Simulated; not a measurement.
# Sr2Cl2Zn2P2, r2SCAN: a self-consistent calculation at fixed positions

Program: an electronic-structure code (development build), plane waves with its own PAW datasets. The cell is a known structure type with other elements put in, at an estimated volume. It was generated, and needn't be a real material.

## Input

Lengths are in Å, energies in eV and positions fractional. Keys for the starting density, mixing and convergence are left out.

```yaml
crystal:
  lattice:
    - [4.249809, 0.0, 0.0]
    - [0.0, 4.249809, 0.0]
    - [0.0, 0.0, 9.499262]
  atoms:
    - { symbol: Sr, position: [0.25, 0.25, 0.3424] }
    - { symbol: Sr, position: [0.75, 0.75, 0.6576] }
    - { symbol: Cl, position: [0.25, 0.75, 0.5] }
    - { symbol: Cl, position: [0.75, 0.25, 0.5] }
    - { symbol: Zn, position: [0.25, 0.75, 0.0] }
    - { symbol: Zn, position: [0.75, 0.25, 0.0] }
    - { symbol: P, position: [0.75, 0.75, 0.1642] }
    - { symbol: P, position: [0.25, 0.25, 0.8358] }
kpoints:
  mp_grid: { grid: [4, 4, 2], shift: [0.0, 0.0, 0.0] }
magnetization:
  spin_polarized: false
scf:
  occupations: { method: fermi_dirac }
  lower_state_search: "off"
hamiltonian:
  pseudopotentials: { kind: paw }
  xc: r2scan
basis:
  ecutwfc: 500
```

## Result

- Free energy: -17456.2113 eV per cell, -2182.0264 eV per atom (its zero depends on the PAW datasets)
- Energy extrapolated to zero smearing: -17456.2109 eV per cell
- Valence electrons: 68
- k-points at the start of the run: 12
- Spin: not polarised

Electrons near each atom are the smooth valence density's integral over a sphere (radii in Å: Sr 1.40, Cl 1.28, Zn 1.40, P 1.39). The spheres may overlap, only waves up to 11 Å⁻¹ are summed, and the values aren't ionic charges.

| Atom | Electrons |
|---|---|
| Sr 1 | 8.19 |
| Sr 2 | 8.19 |
| Cl 3 | 6.51 |
| Cl 4 | 6.51 |
| Zn 5 | 11.11 |
| Zn 6 | 11.11 |
| P 7 | 4.42 |
| P 8 | 4.42 |

Long-wave Fourier components of the smooth valence density, as its integral over the cell times exp(-iG·r), in electrons:

| h k l | d, Å | Re | Im |
|---|---|---|---|
| 0 0 1 | 9.499 | 4.69 | 0.00 |
| 0 0 2 | 4.750 | 22.3 | 0.00 |
| 0 1 1 | 3.879 | -5.07 | 0.00 |
| 0 1 -1 | 3.879 | 5.07 | 0.00 |
| 1 0 1 | 3.879 | -5.07 | 0.00 |
| 1 0 -1 | 3.879 | 5.07 | 0.00 |
| 0 1 2 | 3.167 | 12.7 | 0.00 |
| 0 1 -2 | 3.167 | -12.7 | 0.00 |
| 1 0 2 | 3.167 | 12.7 | 0.00 |
| 1 0 -2 | 3.167 | -12.7 | 0.00 |
| 0 0 3 | 3.166 | 15.3 | 0.00 |
| 1 1 0 | 3.005 | 11.1 | 0.00 |
| 1 -1 0 | 3.005 | -11.1 | 0.00 |
| 1 1 1 | 2.865 | 12.9 | 0.00 |

This state isn't known to be the ground state.
